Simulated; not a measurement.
# TbGe2Rh2, r2SCAN: a self-consistent calculation at fixed positions

Program: an electronic-structure code (development build), plane waves with its own PAW datasets. The cell is a crystal's, with a point defect. It was generated, and needn't be a real material.

## Input

Lengths are in Å, energies in eV and positions fractional. Keys for the starting density, mixing and convergence are left out.

```yaml
crystal:
  lattice:
    - [-0.000253, 4.064518, -0.013942]
    - [4.067759, -0.000253, -0.014277]
    - [2.051512, 2.049474, -5.049787]
  atoms:
    - { symbol: Tb, position: [0.999546, 0.024998, 0.993243] }
    - { symbol: Ge, position: [0.483536, 0.349219, 0.228126] }
    - { symbol: Ge, position: [0.625096, 0.613701, 0.777098] }
    - { symbol: Rh, position: [0.737808, 0.195022, 0.524518] }
    - { symbol: Rh, position: [0.224083, 0.71216, 0.529462] }
kpoints:
  mp_grid: { grid: [5, 5, 4], shift: [0.5, 0.0, 0.5] }
magnetization:
  spin_polarized: true
scf:
  occupations: { method: fermi_dirac, width: 0.11 }
hamiltonian:
  pseudopotentials: { kind: paw }
  xc: r2scan
basis:
  ecutwfc: 500
```

## Result

- Free energy: -31396.5658 eV per cell, -6279.3132 eV per atom (its zero depends on the PAW datasets)
- Energy extrapolated to zero smearing: -31396.5169 eV per cell
- Valence electrons: 81
- k-points at the start of the run: 50
- Spin: collinear
- Total spin moment of the cell: about 6.1 μB

Electrons near each atom are the smooth valence density's integral over a sphere (radii in Å: Tb 1.40, Ge 1.40, Rh 1.40). The spheres may overlap, only waves up to 11 Å⁻¹ are summed, and the values aren't ionic charges. The spin moments are the program's own, from other spheres that don't overlap.

| Atom | Electrons | Spin moment, μB |
|---|---|---|
| Tb 1 | 16.80 | 5.96 |
| Ge 2 | 13.59 | -0.01 |
| Ge 3 | 13.82 | -0.01 |
| Rh 4 | 16.68 | 0.01 |
| Rh 5 | 16.57 | 0.00 |

Long-wave Fourier components of the smooth valence density, as the integral over the cell of the density times exp(-iG·r), in electrons:

| h k l | d, Å | Re | Im |
|---|---|---|---|
| 0 0 1 | 5.035 | -9.17 | 5.44 |
| 0 1 1 | 3.781 | -6.46 | -3.59 |
| 1 0 1 | 3.778 | 1.25 | 4.96 |
| 0 1 0 | 3.763 | -0.01 | -3.45 |
| 1 0 0 | 3.760 | -4.00 | 6.74 |
| 1 -1 0 | 2.875 | 6.28 | -2.45 |
| 1 1 1 | 2.875 | 9.09 | -10.7 |
| 0 1 2 | 2.598 | 19.1 | -0.21 |
| 1 0 2 | 2.597 | 22.4 | -3.85 |
| 0 1 -1 | 2.580 | 20.2 | -0.86 |
| 1 0 -1 | 2.580 | 13.8 | -2.30 |
| 0 0 2 | 2.518 | 10.2 | -4.65 |
| 1 1 2 | 2.507 | 27.9 | 0.60 |
| 1 -1 -1 | 2.497 | 35.5 | -2.69 |

This state isn't known to be the ground state. An open f shell has many self-consistent states, and a run often ends in a higher one.
